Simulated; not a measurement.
# Y4F4S4, PBEsol: a self-consistent calculation at fixed positions

Program: an electronic-structure code (development build), plane waves with its own PAW datasets. The cell matches entry 2107145 of the Crystallography Open Database, at 1.030 times its volume per atom.

## Input

Lengths are in Å, energies in eV and positions fractional. Keys for the starting density, mixing and convergence are left out.

```yaml
crystal:
  lattice:
    - [4.102106, 0.0, 0.0]
    - [-2.051053, 3.552533, 0.0]
    - [0.0, 0.0, 16.857819]
  atoms:
    - { symbol: "Y", position: [0.0, 0.0, 0.0] }
    - { symbol: "Y", position: [0.0, 0.0, 0.5] }
    - { symbol: F, position: [0.0, 0.0, 0.25] }
    - { symbol: F, position: [0.0, 0.0, 0.75] }
    - { symbol: "Y", position: [0.3333, 0.6667, 0.25] }
    - { symbol: "Y", position: [0.6666, 0.3333, 0.75] }
    - { symbol: F, position: [0.3333, 0.6667, 0.75] }
    - { symbol: F, position: [0.6666, 0.3333, 0.25] }
    - { symbol: S, position: [0.3333, 0.6667, 0.0852] }
    - { symbol: S, position: [0.6666, 0.3333, 0.5852] }
    - { symbol: S, position: [0.3333, 0.6667, 0.4148] }
    - { symbol: S, position: [0.6667, 0.3334, 0.9148] }
kpoints:
  mp_grid: { grid: [5, 5, 1], shift: [0.0, 0.0, 0.5] }
magnetization:
  spin_polarized: false
scf:
  occupations: { method: fermi_dirac }
  lower_state_search: "off"
hamiltonian:
  pseudopotentials: { kind: paw }
  xc: pbesol
basis:
  ecutwfc: 420
```

## Result

- Free energy: -21946.2856 eV per cell, -1828.8571 eV per atom (its zero depends on the PAW datasets)
- Energy extrapolated to zero smearing: -21946.2856 eV per cell
- Valence electrons: 96
- k-points at the start of the run: 13
- Spin: not polarised

Electrons near each atom are the smooth valence density's integral over a sphere (radii in Å: Y 1.40, F 0.96, S 1.32). The spheres may overlap, only waves up to 11 Å⁻¹ are summed, and the values aren't ionic charges.

| Atom | Electrons |
|---|---|
| Y 1 | 8.79 |
| Y 2 | 8.79 |
| F 3 | 6.72 |
| F 4 | 6.72 |
| Y 5 | 8.72 |
| Y 6 | 8.72 |
| F 7 | 6.72 |
| F 8 | 6.72 |
| S 9 | 5.38 |
| S 10 | 5.38 |
| S 11 | 5.38 |
| S 12 | 5.38 |

Long-wave Fourier components of the smooth valence density, as its integral over the cell times exp(-iG·r), in electrons:

| h k l | d, Å | Re | Im |
|---|---|---|---|
| 0 0 2 | 8.429 | -16.7 | 0.00 |
| 0 0 4 | 4.215 | 44.3 | 0.00 |
| 0 1 0 | 3.553 | 5.19 | 0.00 |
| 1 0 0 | 3.553 | 5.19 | 0.00 |
| 1 -1 0 | 3.553 | 5.19 | -0.01 |
| 0 1 1 | 3.476 | 6.11 | 0.00 |
| 0 1 -1 | 3.476 | -6.11 | 0.00 |
| 1 0 1 | 3.476 | -6.10 | 0.00 |
| 1 0 -1 | 3.476 | 6.11 | 0.00 |
| 1 -1 1 | 3.476 | 6.11 | 0.00 |
| 1 -1 -1 | 3.476 | -6.11 | 0.00 |
| 0 1 2 | 3.274 | 8.39 | 0.00 |
| 0 1 -2 | 3.274 | 8.39 | 0.00 |
| 1 0 2 | 3.274 | 8.39 | 0.00 |

This state isn't known to be the ground state.
